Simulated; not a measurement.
# BiBa2Sb2, a composed functional: a self-consistent calculation at fixed positions

Program: an electronic-structure code (development build), plane waves with its own PAW datasets. The cell matches entry 4311687 of the Crystallography Open Database, at 1.046 times its volume per atom.

## Input

Lengths are in Å, energies in eV and positions fractional. Keys for the starting density, mixing and convergence are left out.

```yaml
crystal:
  lattice:
    - [-2.437561, 3.901944, 5.024747]
    - [4.875121, 0.0, 0.0]
    - [2.437561, 3.901944, -5.024747]
  atoms:
    - { symbol: Bi, position: [0.0, 0.0, 0.0] }
    - { symbol: Ba, position: [0.72021, 0.22021, 0.27979] }
    - { symbol: Ba, position: [0.27979, 0.77979, 0.72021] }
    - { symbol: Sb, position: [0.7016, 0.5, 0.7016] }
    - { symbol: Sb, position: [0.2984, 0.5, 0.2984] }
kpoints:
  mp_grid: { grid: [3, 4, 3], shift: [0.0, 0.0, 0.0] }
magnetization:
  spin_polarized: false
scf:
  occupations: { method: fermi_dirac }
  lower_state_search: "off"
hamiltonian:
  pseudopotentials: { kind: paw }
  xc: { exchange: { slater: 0.68, pbe: 0.32 }, correlation: pbe }
basis:
  ecutwfc: 420
```

## Result

- Free energy: -36391.4078 eV per cell, -7278.2816 eV per atom (its zero depends on the PAW datasets)
- Energy extrapolated to zero smearing: -36391.3799 eV per cell
- Valence electrons: 65
- k-points at the start of the run: 14
- Spin: not polarised

Electrons near each atom are the smooth valence density's integral over a sphere (radii in Å: Bi 1.40, Ba 1.40, Sb 1.40). The spheres may overlap, only waves up to 11 Å⁻¹ are summed, and the values aren't ionic charges.

| Atom | Electrons |
|---|---|
| Bi 1 | 12.75 |
| Ba 2 | 7.33 |
| Ba 3 | 7.33 |
| Sb 4 | 13.04 |
| Sb 5 | 13.04 |

Long-wave Fourier components of the smooth valence density, as its integral over the cell times exp(-iG·r), in electrons:

| h k l | d, Å | Re | Im |
|---|---|---|---|
| 0 0 1 | 6.164 | 2.09 | 0.00 |
| 1 0 0 | 6.164 | 2.09 | 0.00 |
| 1 0 -1 | 5.025 | 23.9 | 0.00 |
| 1 -1 -1 | 4.386 | -9.94 | 0.00 |
| 0 1 0 | 4.386 | -9.94 | 0.00 |
| 0 1 1 | 4.135 | 6.40 | 0.00 |
| 1 -1 0 | 4.135 | 6.40 | 0.00 |
| 1 0 1 | 3.902 | 2.38 | 0.00 |
| 1 -1 -2 | 3.193 | 20.9 | 0.00 |
| 2 -1 -1 | 3.193 | 20.9 | 0.00 |
| 0 1 -1 | 3.193 | 20.9 | 0.00 |
| 1 1 0 | 3.193 | 20.9 | 0.00 |
| 0 0 2 | 3.082 | -13.5 | 0.00 |
| 2 0 0 | 3.082 | -13.5 | 0.00 |

This state isn't known to be the ground state.
